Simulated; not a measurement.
# Re2O6, RPBE with spin-orbit coupling: a self-consistent calculation at fixed positions

Program: an electronic-structure code (development build), plane waves with its own PAW datasets. The cell matches entry 1529828 of the Crystallography Open Database, at 1.027 times its volume per atom.

## Input

Lengths are in Å, energies in eV and positions fractional. Keys for the starting density, mixing and convergence are left out.

```yaml
crystal:
  lattice:
    - [2.44536, 4.235487, 0.0]
    - [-2.44536, 4.235487, 0.0]
    - [0.0, 0.0, 4.519478]
  atoms:
    - { symbol: Re, position: [0.3333, 0.3334, 0.25], spin: 2, spin_axis: [0.0, 0.0, 1.0] }
    - { symbol: Re, position: [0.6666, 0.6667, 0.75], spin: 2, spin_axis: [0.0, 0.0, 1.0] }
    - { symbol: O, position: [0.3333, 0.6667, 0.0] }
    - { symbol: O, position: [0.3333, 0.0, 0.5] }
    - { symbol: O, position: [0.0, 0.3333, 0.0] }
    - { symbol: O, position: [0.6667, 0.3333, 0.5] }
    - { symbol: O, position: [0.6667, 0.0, 0.0] }
    - { symbol: O, position: [0.0, 0.6667, 0.5] }
kpoints:
  mp_grid: { grid: [4, 4, 4], shift: [0.0, 0.0, 0.5] }
magnetization:
  noncollinear: true
  spin_orbit: true
scf:
  occupations: { method: methfessel_paxton, width: 0.0475 }
hamiltonian:
  pseudopotentials: { kind: paw_fr }
  xc: rpbe
basis:
  ecutwfc: 420
```

## Result

- Free energy: -25226.9771 eV per cell, -3153.3721 eV per atom (its zero depends on the PAW datasets)
- Energy extrapolated to zero smearing: -25226.9769 eV per cell
- Valence electrons: 66
- k-points at the start of the run: 40
- Spin: spinor wavefunctions, with every site's spin moment under 0.01 μB

Electrons near each atom are the smooth valence density's integral over a sphere (radii in Å: Re 1.40, O 0.95). The spheres may overlap, only waves up to 11 Å⁻¹ are summed, and the values aren't ionic charges.

| Atom | Electrons |
|---|---|
| Re 1 | 14.02 |
| Re 2 | 14.02 |
| O 3 | 5.65 |
| O 4 | 5.65 |
| O 5 | 5.65 |
| O 6 | 5.65 |
| O 7 | 5.65 |
| O 8 | 5.65 |

Long-wave Fourier components of the smooth valence density, as the integral over the cell of the density times exp(-iG·r), in electrons:

| h k l | d, Å | Re | Im |
|---|---|---|---|
| 0 1 0 | 4.236 | -10.4 | 0.00 |
| 1 0 0 | 4.236 | -10.4 | 0.00 |
| 1 1 0 | 4.236 | -10.4 | 0.00 |
| 0 1 1 | 3.091 | -14.2 | 0.00 |
| 0 1 -1 | 3.091 | 14.2 | 0.00 |
| 1 0 1 | 3.091 | -14.2 | 0.00 |
| 1 0 -1 | 3.091 | 14.2 | 0.00 |
| 1 1 1 | 3.091 | 14.2 | 0.00 |
| 1 1 -1 | 3.091 | -14.2 | 0.00 |
| 1 -1 0 | 2.445 | 1.31 | 0.01 |
| 1 2 0 | 2.445 | 1.31 | 0.00 |
| 2 1 0 | 2.445 | 1.31 | 0.00 |
| 0 0 2 | 2.260 | 9.68 | 0.00 |
| 1 -1 1 | 2.151 | 0.00 | 17.1 |

This state isn't known to be the ground state.
